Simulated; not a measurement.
# K2LiAlF5, r2SCAN: a self-consistent calculation at fixed positions

Program: an electronic-structure code (development build), plane waves with its own PAW datasets. The cell is a crystal's, with a point defect. It was generated, and needn't be a real material.

## Input

Lengths are in Å, energies in eV and positions fractional. Keys for the starting density, mixing and convergence are left out.

```yaml
crystal:
  lattice:
    - [0.070491, 3.858642, 3.793946]
    - [3.9245, 0.073772, 3.790665]
    - [3.931741, 3.862602, 0.06653]
  atoms:
    - { symbol: K, position: [0.240464, 0.267253, 0.24499] }
    - { symbol: K, position: [0.716216, 0.747892, 0.791526] }
    - { symbol: Li, position: [0.500559, 0.501495, 0.497231] }
    - { symbol: Al, position: [0.039021, 0.000623, 0.97108] }
    - { symbol: F, position: [0.8224, 0.208422, 0.233779] }
    - { symbol: F, position: [0.182317, 0.796962, 0.252165] }
    - { symbol: F, position: [0.169271, 0.842458, 0.713066] }
    - { symbol: F, position: [0.22917, 0.204356, 0.759304] }
    - { symbol: F, position: [0.80312, 0.720071, 0.203719] }
kpoints:
  mp_grid: { grid: [4, 4, 4], shift: [0.0, 0.5, 0.0] }
magnetization:
  spin_polarized: false
scf:
  occupations: { method: cold, width: 0.1015 }
  lower_state_search: "off"
hamiltonian:
  pseudopotentials: { kind: paw }
  xc: r2scan
basis:
  ecutwfc: 500
```

## Result

- Free energy: -7889.0500 eV per cell, -876.5611 eV per atom (its zero depends on the PAW datasets)
- Energy extrapolated to zero smearing: -7889.0488 eV per cell
- Valence electrons: 59
- k-points at the start of the run: 32
- Spin: not polarised

Electrons near each atom are the smooth valence density's integral over a sphere (radii in Å: K 1.40, Li 1.40, Al 1.40, F 0.96). The spheres may overlap, only waves up to 11 Å⁻¹ are summed, and the values aren't ionic charges.

| Atom | Electrons |
|---|---|
| K 1 | 7.97 |
| K 2 | 7.94 |
| Li 3 | 2.91 |
| Al 4 | 6.44 |
| F 5 | 6.81 |
| F 6 | 6.87 |
| F 7 | 6.84 |
| F 8 | 6.93 |
| F 9 | 6.79 |

Long-wave Fourier components of the smooth valence density, as its integral over the cell times exp(-iG·r), in electrons:

| h k l | d, Å | Re | Im |
|---|---|---|---|
| 1 1 1 | 4.497 | -0.61 | -5.97 |
| 0 0 1 | 4.392 | 2.22 | -6.24 |
| 1 0 0 | 4.389 | 9.37 | -6.09 |
| 0 1 0 | 4.383 | 5.76 | 5.29 |
| 0 1 1 | 3.892 | -3.24 | 4.39 |
| 1 0 1 | 3.823 | 7.51 | -0.54 |
| 1 1 0 | 3.758 | -2.43 | -3.75 |
| 1 1 2 | 2.755 | 5.45 | -0.01 |
| 1 2 1 | 2.726 | -2.70 | -5.34 |
| 2 1 1 | 2.705 | 5.31 | -2.80 |
| 1 -1 0 | 2.700 | 10.3 | -6.49 |
| 1 0 -1 | 2.682 | -3.47 | 7.64 |
| 0 1 -1 | 2.656 | 4.29 | -2.30 |
| 1 2 2 | 2.363 | -3.99 | -5.01 |

This state isn't known to be the ground state.
